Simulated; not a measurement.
# CrSr3S, PBEsol with spin-orbit coupling: a self-consistent calculation at fixed positions

Program: an electronic-structure code (development build), plane waves with its own PAW datasets. The cell is a known structure type with other elements put in, at an estimated volume. It was generated, and needn't be a real material.

## Input

Lengths are in Å, energies in eV and positions fractional. Keys for the starting density, mixing and convergence are left out.

```yaml
crystal:
  lattice:
    - [5.18821967, 0.0, 0.0]
    - [0.0, 5.18821967, 0.0]
    - [0.0, 0.0, 5.18821967]
  atoms:
    - { symbol: Cr, position: [0.5, 0.5, 0.5], spin: 3, spin_axis: [1.0, 0.0, 0.0] }
    - { symbol: Sr, position: [0.5, 0.0, 0.0] }
    - { symbol: Sr, position: [0.0, 0.5, 0.0] }
    - { symbol: Sr, position: [0.0, 0.0, 0.5] }
    - { symbol: S, position: [0.0, 0.0, 0.0] }
kpoints:
  mp_grid: { grid: [4, 4, 4], shift: [0.5, 0.5, 0.5] }
magnetization:
  noncollinear: true
  spin_orbit: true
scf:
  occupations: { method: fermi_dirac }
hamiltonian:
  pseudopotentials: { kind: paw_fr }
  xc: pbesol
basis:
  ecutwfc: 420
```

## Result

- Free energy: -14712.6143 eV per cell, -2942.5229 eV per atom (its zero depends on the PAW datasets)
- Energy extrapolated to zero smearing: -14712.5386 eV per cell
- Valence electrons: 50
- k-points at the start of the run: 6
- Spin: spinor wavefunctions
- Total spin moment of the cell: about (5.0, 0.0, 0.0) μB

Electrons near each atom are the smooth valence density's integral over a sphere (radii in Å: Cr 1.40, Sr 1.40, S 1.32). The spheres may overlap, only waves up to 11 Å⁻¹ are summed, and the values aren't ionic charges. The spin moments are the program's own, under a smooth weight round each atom that overlaps its neighbours', so an atom can show some of a neighbour's spin and they needn't add up to the total.

| Atom | Electrons | Spin moment (x, y, z), μB |
|---|---|---|
| Cr 1 | 12.79 | 3.65, 0.00, 0.00 |
| Sr 2 | 8.23 | 0.02, 0.00, 0.00 |
| Sr 3 | 8.23 | 0.02, 0.00, 0.00 |
| Sr 4 | 8.23 | 0.02, 0.00, 0.00 |
| S 5 | 5.78 | 0.01, 0.00, 0.00 |

Long-wave Fourier components of the smooth valence density, as its integral over the cell times exp(-iG·r), in electrons:

| h k l | d, Å | Re | Im |
|---|---|---|---|
| 0 0 1 | 5.188 | -0.10 | 0.00 |
| 0 1 0 | 5.188 | -0.10 | 0.00 |
| 1 0 0 | 5.188 | -0.10 | 0.00 |
| 0 1 1 | 3.669 | 8.38 | 0.00 |
| 0 1 -1 | 3.669 | 8.38 | 0.00 |
| 1 0 1 | 3.669 | 8.38 | 0.00 |
| 1 0 -1 | 3.669 | 8.38 | 0.00 |
| 1 1 0 | 3.669 | 8.38 | 0.00 |
| 1 -1 0 | 3.669 | 8.38 | 0.00 |
| 1 1 1 | 2.995 | -20.4 | 0.00 |
| 1 1 -1 | 2.995 | -20.4 | 0.00 |
| 1 -1 1 | 2.995 | -20.4 | 0.00 |
| 1 -1 -1 | 2.995 | -20.4 | 0.00 |
| 0 0 2 | 2.594 | 22.1 | 0.00 |

This state isn't known to be the ground state.
